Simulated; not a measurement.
# F12Na2Mn2Cs4, PBE: a self-consistent calculation at fixed positions

Program: an electronic-structure code (development build), plane waves with its own PAW datasets. The cell is a slab in vacuum. It was generated, and needn't be a real material.

## Input

Lengths are in Å, energies in eV and positions fractional. Keys for the starting density, mixing and convergence are left out.

```yaml
crystal:
  lattice:
    - [6.302457, 0.0, 0.0]
    - [0.011898, 6.300411, 0.0]
    - [0.0, 0.0, 16.925889]
  atoms:
    - { symbol: F, position: [0.618921, 0.361587, 0.218487] }
    - { symbol: F, position: [0.116936, 0.884351, 0.474202] }
    - { symbol: F, position: [0.622217, 0.833559, 0.211979] }
    - { symbol: F, position: [0.110766, 0.329271, 0.465363] }
    - { symbol: F, position: [0.146695, 0.786711, 0.199207] }
    - { symbol: F, position: [0.698415, 0.313294, 0.473498] }
    - { symbol: F, position: [0.16641, 0.385101, 0.213526] }
    - { symbol: F, position: [0.69616, 0.934539, 0.468968] }
    - { symbol: F, position: [0.893542, 0.085886, 0.04651] }
    - { symbol: F, position: [0.383083, 0.615058, 0.312801] }
    - { symbol: F, position: [0.388897, 0.5889, 0.088001] }
    - { symbol: F, position: [0.884858, 0.120829, 0.356683] }
    - { symbol: Na, position: [0.895393, 0.142523, 0.208256] }
    - { symbol: Na, position: [0.358742, 0.575979, 0.471852] }
    - { symbol: Mn, position: [0.398334, 0.630136, 0.207295] }
    - { symbol: Mn, position: [0.921906, 0.119598, 0.466141] }
    - { symbol: Cs, position: [0.37654, 0.103485, 0.078498] }
    - { symbol: Cs, position: [0.853627, 0.599439, 0.334488] }
    - { symbol: Cs, position: [0.888591, 0.622218, 0.083081] }
    - { symbol: Cs, position: [0.401702, 0.115158, 0.328067] }
kpoints:
  mp_grid: { grid: [3, 3, 1], shift: [0.0, 0.0, 0.0] }
magnetization:
  spin_polarized: false
scf:
  occupations: { method: fermi_dirac }
  lower_state_search: "off"
hamiltonian:
  pseudopotentials: { kind: paw }
  xc: pbe
basis:
  ecutwfc: 420
```

## Result

- Free energy: -43167.9360 eV per cell, -2158.3968 eV per atom (its zero depends on the PAW datasets)
- Energy extrapolated to zero smearing: -43167.5671 eV per cell
- Valence electrons: 168
- k-points at the start of the run: 5
- Spin: not polarised

Electrons near each atom are the smooth valence density's integral over a sphere (radii in Å: F 0.96, Na 1.40, Mn 1.40, Cs 1.40). The spheres may overlap, only waves up to 11 Å⁻¹ are summed, and the values aren't ionic charges.

| Atom | Electrons |
|---|---|
| F 1 | 6.68 |
| F 2 | 6.67 |
| F 3 | 6.70 |
| F 4 | 6.74 |
| F 5 | 6.71 |
| F 6 | 6.69 |
| F 7 | 6.68 |
| F 8 | 6.69 |
| F 9 | 6.63 |
| F 10 | 6.74 |
| F 11 | 6.66 |
| F 12 | 6.70 |
| Na 13 | 8.26 |
| Na 14 | 8.16 |
| Mn 15 | 15.17 |
| Mn 16 | 15.67 |
| Cs 17 | 6.69 |
| Cs 18 | 6.71 |
| Cs 19 | 6.70 |
| Cs 20 | 6.71 |

Long-wave Fourier components of the smooth valence density, as its integral over the cell times exp(-iG·r), in electrons:

| h k l | d, Å | Re | Im |
|---|---|---|---|
| 0 0 1 | 16.926 | -25.2 | -101 |
| 0 0 2 | 8.463 | 5.39 | -4.13 |
| 1 0 0 | 6.302 | 5.06 | 0.07 |
| 0 1 0 | 6.300 | -0.45 | -4.25 |
| 1 0 1 | 5.906 | -17.3 | -0.92 |
| 1 0 -1 | 5.906 | -8.53 | -14.1 |
| 0 1 1 | 5.905 | -4.46 | 22.6 |
| 0 1 -1 | 5.905 | -13.6 | 4.65 |
| 0 0 3 | 5.642 | -43.4 | -16.1 |
| 1 0 2 | 5.055 | 13.1 | 19.1 |
| 1 0 -2 | 5.055 | 30.9 | 0.80 |
| 0 1 2 | 5.054 | 31.4 | -7.11 |
| 0 1 -2 | 5.054 | 7.57 | -24.7 |
| 1 1 0 | 4.460 | 45.1 | 1.69 |

This state isn't known to be the ground state.
